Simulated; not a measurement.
# I4Al2Ag2F, PBE with spin-orbit coupling: a self-consistent calculation at fixed positions

Program: an electronic-structure code (development build), plane waves with its own PAW datasets. The cell is a crystal's, with a point defect. It was generated, and needn't be a real material.

## Input

Lengths are in Å, energies in eV and positions fractional. Keys for the starting density, mixing and convergence are left out.

```yaml
crystal:
  lattice:
    - [-3.919281, 4.060676, 3.636769]
    - [3.958521, -4.169485, 3.79796]
    - [4.155548, 4.405752, -3.755237]
  atoms:
    - { symbol: I, position: [0.692897, 0.200795, 0.867088] }
    - { symbol: I, position: [0.158425, 0.297834, 0.489614] }
    - { symbol: I, position: [0.325092, 0.818778, 0.11745] }
    - { symbol: I, position: [0.818956, 0.696782, 0.519933] }
    - { symbol: Al, position: [0.236666, 0.248228, 0.011999] }
    - { symbol: Al, position: [0.733783, 0.732241, 0.974843] }
    - { symbol: Ag, position: [0.244759, 0.756313, 0.496842] }
    - { symbol: Ag, position: [0.749034, 0.250251, 0.488898] }
    - { symbol: F, position: [0.038656, 0.893695, 0.893309] }
kpoints:
  mp_grid: { grid: [3, 3, 3], shift: [0.0, 0.0, 0.0] }
magnetization:
  noncollinear: true
  spin_orbit: true
scf:
  occupations: { method: fermi_dirac }
hamiltonian:
  pseudopotentials: { kind: paw_fr }
  xc: pbe
basis:
  ecutwfc: 420
```

## Result

- Free energy: -47131.7349 eV per cell, -5236.8594 eV per atom (its zero depends on the PAW datasets)
- Energy extrapolated to zero smearing: -47131.6758 eV per cell
- Valence electrons: 119
- k-points at the start of the run: 14
- Spin: spinor wavefunctions, with every site's spin moment under 0.01 μB

Electrons near each atom are the smooth valence density's integral over a sphere (radii in Å: I 1.40, Al 1.40, Ag 1.40, F 0.96). The spheres may overlap, only waves up to 11 Å⁻¹ are summed, and the values aren't ionic charges.

| Atom | Electrons |
|---|---|
| I 1 | 15.06 |
| I 2 | 15.10 |
| I 3 | 15.08 |
| I 4 | 15.10 |
| Al 5 | 1.73 |
| Al 6 | 1.57 |
| Ag 7 | 17.92 |
| Ag 8 | 18.03 |
| F 9 | 6.75 |

Long-wave Fourier components of the smooth valence density, as its integral over the cell times exp(-iG·r), in electrons:

| h k l | d, Å | Re | Im |
|---|---|---|---|
| 0 0 1 | 6.025 | -33.5 | 4.50 |
| 1 -1 0 | 5.690 | -35.2 | -5.39 |
| 0 1 -1 | 5.664 | 6.82 | 1.83 |
| 0 1 0 | 5.510 | 6.88 | 3.20 |
| 1 0 0 | 5.503 | 8.86 | 0.07 |
| 1 0 -1 | 5.446 | 1.97 | -7.30 |
| 1 -1 1 | 4.227 | 5.87 | -0.03 |
| 1 -1 -1 | 4.052 | -5.05 | -6.93 |
| 1 1 -1 | 3.716 | 22.2 | -1.44 |
| 0 1 -2 | 3.440 | -27.8 | -1.03 |
| 1 0 1 | 3.382 | -28.0 | 2.02 |
| 1 0 -2 | 3.342 | 28.6 | -8.04 |
| 0 1 1 | 3.337 | 24.9 | 5.17 |
| 1 -2 1 | 3.326 | 34.6 | -3.13 |

This state isn't known to be the ground state.
